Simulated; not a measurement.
# Se7P2Fe6, r2SCAN: a self-consistent calculation at fixed positions

Program: an electronic-structure code (development build), plane waves with its own PAW datasets. The cell is a crystal's, with a point defect. It was generated, and needn't be a real material.

## Input

Lengths are in Å, energies in eV and positions fractional. Keys for the starting density, mixing and convergence are left out.

```yaml
crystal:
  lattice:
    - [7.320246, 0.045603, -0.238445]
    - [0.0395, 6.238938, 0.026339]
    - [-0.19782, 0.025227, 5.998259]
  atoms:
    - { symbol: Se, position: [0.485935, 0.363116, 0.120642] }
    - { symbol: Se, position: [0.980318, 0.644324, 0.636747] }
    - { symbol: Se, position: [0.243935, 0.145628, 0.642922] }
    - { symbol: Se, position: [0.235892, 0.84281, 0.13271] }
    - { symbol: Se, position: [0.730994, 0.12272, 0.628007] }
    - { symbol: P, position: [0.517018, 0.680643, 0.004726] }
    - { symbol: P, position: [0.008138, 0.362974, 0.503803] }
    - { symbol: Fe, position: [0.50209, 0.364762, 0.495038] }
    - { symbol: Fe, position: [0.015377, 0.675047, 0.021257] }
    - { symbol: Se, position: [0.514857, 0.664458, 0.676985] }
    - { symbol: Se, position: [0.991108, 0.289589, 0.123329] }
    - { symbol: Fe, position: [0.246852, 0.178341, 0.96575] }
    - { symbol: Fe, position: [0.224763, 0.815007, 0.510311] }
    - { symbol: Fe, position: [0.734168, 0.186043, 0.980335] }
    - { symbol: Fe, position: [0.741492, 0.804307, 0.517615] }
kpoints:
  mp_grid: { grid: [3, 3, 3], shift: [0.5, 0.5, 0.5] }
magnetization:
  spin_polarized: false
scf:
  occupations: { method: fermi_dirac }
  lower_state_search: "off"
hamiltonian:
  pseudopotentials: { kind: paw }
  xc: r2scan
basis:
  ecutwfc: 500
```

## Result

- Free energy: -66766.3026 eV per cell, -4451.0868 eV per atom (its zero depends on the PAW datasets)
- Energy extrapolated to zero smearing: -66766.0354 eV per cell
- Valence electrons: 218
- k-points at the start of the run: 14
- Spin: not polarised

Electrons near each atom are the smooth valence density's integral over a sphere (radii in Å: Se 1.40, P 1.39, Fe 1.40). The spheres may overlap, only waves up to 11 Å⁻¹ are summed, and the values aren't ionic charges.

| Atom | Electrons |
|---|---|
| Se 1 | 15.63 |
| Se 2 | 15.99 |
| Se 3 | 15.86 |
| Se 4 | 15.66 |
| Se 5 | 15.55 |
| P 6 | 5.23 |
| P 7 | 5.19 |
| Fe 8 | 16.01 |
| Fe 9 | 15.97 |
| Se 10 | 15.91 |
| Se 11 | 15.50 |
| Fe 12 | 16.66 |
| Fe 13 | 16.02 |
| Fe 14 | 16.06 |
| Fe 15 | 16.41 |

Long-wave Fourier components of the smooth valence density, as its integral over the cell times exp(-iG·r), in electrons:

| h k l | d, Å | Re | Im |
|---|---|---|---|
| 1 0 0 | 7.308 | 0.42 | -13.1 |
| 0 1 0 | 6.238 | 0.22 | -7.42 |
| 0 0 1 | 5.989 | -4.71 | 19.8 |
| 1 0 -1 | 4.788 | 28.5 | -7.89 |
| 1 1 0 | 4.775 | 14.2 | 9.30 |
| 1 -1 0 | 4.715 | -1.67 | -25.5 |
| 1 0 1 | 4.490 | 5.97 | -17.5 |
| 0 1 1 | 4.340 | -9.67 | -22.4 |
| 0 1 -1 | 4.301 | 5.12 | -37.4 |
| 1 1 -1 | 3.801 | 5.33 | 10.3 |
| 1 -1 -1 | 3.796 | -10.0 | -10.2 |
| 1 1 1 | 3.670 | 2.58 | -22.5 |
| 2 0 0 | 3.654 | -8.13 | -13.7 |
| 1 -1 1 | 3.619 | -20.6 | 6.77 |

This state isn't known to be the ground state.
